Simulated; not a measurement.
# P4K4Pd2, PBE: a self-consistent calculation at fixed positions

Program: an electronic-structure code (development build), plane waves with its own PAW datasets. The cell is strained, with displaced atoms. It was generated, and needn't be a real material.

## Input

Lengths are in Å, energies in eV and positions fractional. Keys for the starting density, mixing and convergence are left out.

```yaml
crystal:
  lattice:
    - [6.473467, -0.01449, 0.010318]
    - [3.252578, -7.099892, -0.002385]
    - [-0.009579, -0.006405, -6.039417]
  atoms:
    - { symbol: P, position: [0.267651, 0.796484, 0.733646] }
    - { symbol: P, position: [0.723747, 0.212617, 0.262059] }
    - { symbol: P, position: [0.07572, 0.18426, 0.23258] }
    - { symbol: P, position: [0.940848, 0.793591, 0.713977] }
    - { symbol: K, position: [0.388723, 0.149155, 0.750767] }
    - { symbol: K, position: [0.583999, 0.828471, 0.236284] }
    - { symbol: Pd, position: [0.990749, 0.009595, 0.002458] }
    - { symbol: Pd, position: [0.015045, 0.995773, 0.47186] }
    - { symbol: K, position: [0.695907, 0.567908, 0.764163] }
    - { symbol: K, position: [0.270285, 0.42809, 0.277573] }
kpoints:
  mp_grid: { grid: [3, 3, 3], shift: [0.0, 0.5, 0.0] }
magnetization:
  spin_polarized: false
scf:
  occupations: { method: fermi_dirac }
  lower_state_search: "off"
hamiltonian:
  pseudopotentials: { kind: paw }
  xc: pbe
basis:
  ecutwfc: 420
```

## Result

- Free energy: -23122.1737 eV per cell, -2312.2174 eV per atom (its zero depends on the PAW datasets)
- Energy extrapolated to zero smearing: -23122.1702 eV per cell
- Valence electrons: 92
- k-points at the start of the run: 14
- Spin: not polarised

Electrons near each atom are the smooth valence density's integral over a sphere (radii in Å: P 1.39, K 1.40, Pd 1.40). The spheres may overlap, only waves up to 11 Å⁻¹ are summed, and the values aren't ionic charges.

| Atom | Electrons |
|---|---|
| P 1 | 4.85 |
| P 2 | 4.80 |
| P 3 | 5.15 |
| P 4 | 4.76 |
| K 5 | 7.84 |
| K 6 | 7.82 |
| Pd 7 | 17.58 |
| Pd 8 | 17.75 |
| K 9 | 7.96 |
| K 10 | 7.96 |

Long-wave Fourier components of the smooth valence density, as its integral over the cell times exp(-iG·r), in electrons:

| h k l | d, Å | Re | Im |
|---|---|---|---|
| 0 1 0 | 7.093 | 32.5 | -0.02 |
| 0 0 1 | 6.039 | -0.87 | -3.06 |
| 1 1 0 | 5.899 | 22.1 | -3.62 |
| 1 0 0 | 5.879 | 22.5 | -2.38 |
| 0 1 1 | 4.603 | -6.14 | -3.64 |
| 0 1 -1 | 4.593 | 7.76 | 1.23 |
| 1 1 -1 | 4.224 | -4.22 | 0.22 |
| 1 0 -1 | 4.221 | 1.22 | 6.94 |
| 1 1 1 | 4.216 | 3.46 | -4.12 |
| 1 0 1 | 4.205 | -2.31 | 0.53 |
| 1 2 0 | 3.826 | 30.4 | -1.51 |
| 1 -1 0 | 3.810 | 33.3 | -0.11 |
| 0 2 0 | 3.546 | 20.4 | -1.69 |
| 2 1 0 | 3.237 | 40.2 | 3.57 |

This state isn't known to be the ground state.
